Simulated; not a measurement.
# NiF6Pt, PBEsol +U with spin-orbit coupling: a self-consistent calculation at fixed positions

Program: an electronic-structure code (development build), plane waves with its own PAW datasets. The cell matches entry 1536617 of the Crystallography Open Database, at 1.021 times its volume per atom.

## Input

Lengths are in Å, energies in eV and positions fractional. Keys for the starting density, mixing and convergence are left out.

```yaml
crystal:
  lattice:
    - [4.963801, 0.0, 0.0]
    - [-2.4819, 4.298782, 0.0]
    - [-2.4819, 1.432927, 4.591264]
  atoms:
    - { symbol: Ni, position: [0.5, 0.5, 0.5], spin: 2, spin_axis: [-0.6674, -0.5584, -0.4927] }
    - { symbol: F, position: [0.242, 0.118, 0.751] }
    - { symbol: F, position: [0.882, 0.373, 0.751] }
    - { symbol: F, position: [0.627, 0.758, 0.751] }
    - { symbol: F, position: [0.758, 0.882, 0.249] }
    - { symbol: F, position: [0.118, 0.627, 0.249] }
    - { symbol: F, position: [0.373, 0.242, 0.249] }
    - { symbol: Pt, position: [0.0, 0.0, 0.0] }
kpoints:
  mp_grid: { grid: [5, 5, 4], shift: [0.5, 0.5, 0.0] }
magnetization:
  noncollinear: true
  spin_orbit: true
scf:
  occupations: { method: fermi_dirac }
hamiltonian:
  pseudopotentials: { kind: paw_fr }
  xc: pbesol
  hubbard:
    projectors: all-electron-ortho-atomic
    sites: [{ species: Ni, l: d, u_eff: 4.19 }]
basis:
  ecutwfc: 420
```

## Result

- Free energy: -23020.0723 eV per cell, -2877.5090 eV per atom (its zero depends on the PAW datasets)
- Energy extrapolated to zero smearing: -23020.0722 eV per cell
- Valence electrons: 78
- k-points at the start of the run: 51
- Spin: spinor wavefunctions
- Total spin moment of the cell: about (-1.4, -1.1, -1.0) μB

Electrons near each atom are the smooth valence density's integral over a sphere (radii in Å: Ni 1.38, F 0.96, Pt 1.40). The spheres may overlap, only waves up to 11 Å⁻¹ are summed, and the values aren't ionic charges. The spin moments are the program's own, under a smooth weight round each atom that overlaps its neighbours', so an atom can show some of a neighbour's spin and they needn't add up to the total.

| Atom | Electrons | Spin moment (x, y, z), μB |
|---|---|---|
| Ni 1 | 17.76 | -1.14, -0.95, -0.84 |
| F 2 | 6.74 | -0.07, -0.05, -0.05 |
| F 3 | 6.74 | -0.07, -0.05, -0.05 |
| F 4 | 6.74 | -0.07, -0.05, -0.05 |
| F 5 | 6.74 | -0.07, -0.05, -0.05 |
| F 6 | 6.74 | -0.07, -0.05, -0.05 |
| F 7 | 6.74 | -0.07, -0.05, -0.05 |
| Pt 8 | 17.82 | -0.04, -0.01, -0.02 |

Eigenvalues of the Hubbard occupation matrices (spin and orbital together):

- Ni 1 3d: 0.12 0.12 0.99 0.99 0.99 0.99 1.00 1.00 1.00 1.00

Long-wave Fourier components of the smooth valence density, as its integral over the cell times exp(-iG·r), in electrons:

| h k l | d, Å | Re | Im |
|---|---|---|---|
| 0 0 1 | 4.591 | -1.33 | 0.00 |
| 0 1 0 | 4.104 | -0.77 | 0.00 |
| 1 0 0 | 4.104 | -0.77 | 0.00 |
| 1 -1 -1 | 4.104 | -0.77 | 0.00 |
| 0 1 1 | 3.647 | 31.2 | 0.00 |
| 1 0 -1 | 3.647 | 31.2 | 0.00 |
| 1 -1 0 | 3.647 | 31.2 | 0.00 |
| 0 1 -1 | 2.688 | 18.2 | 0.00 |
| 1 0 1 | 2.688 | 18.2 | 0.00 |
| 1 -1 -2 | 2.688 | 18.2 | 0.00 |
| 1 1 0 | 2.482 | 7.22 | 0.00 |
| 1 -2 -1 | 2.482 | 7.22 | 0.00 |
| 2 -1 -1 | 2.482 | 7.22 | 0.00 |
| 0 1 2 | 2.319 | -4.40 | 0.00 |

This state isn't known to be the ground state.
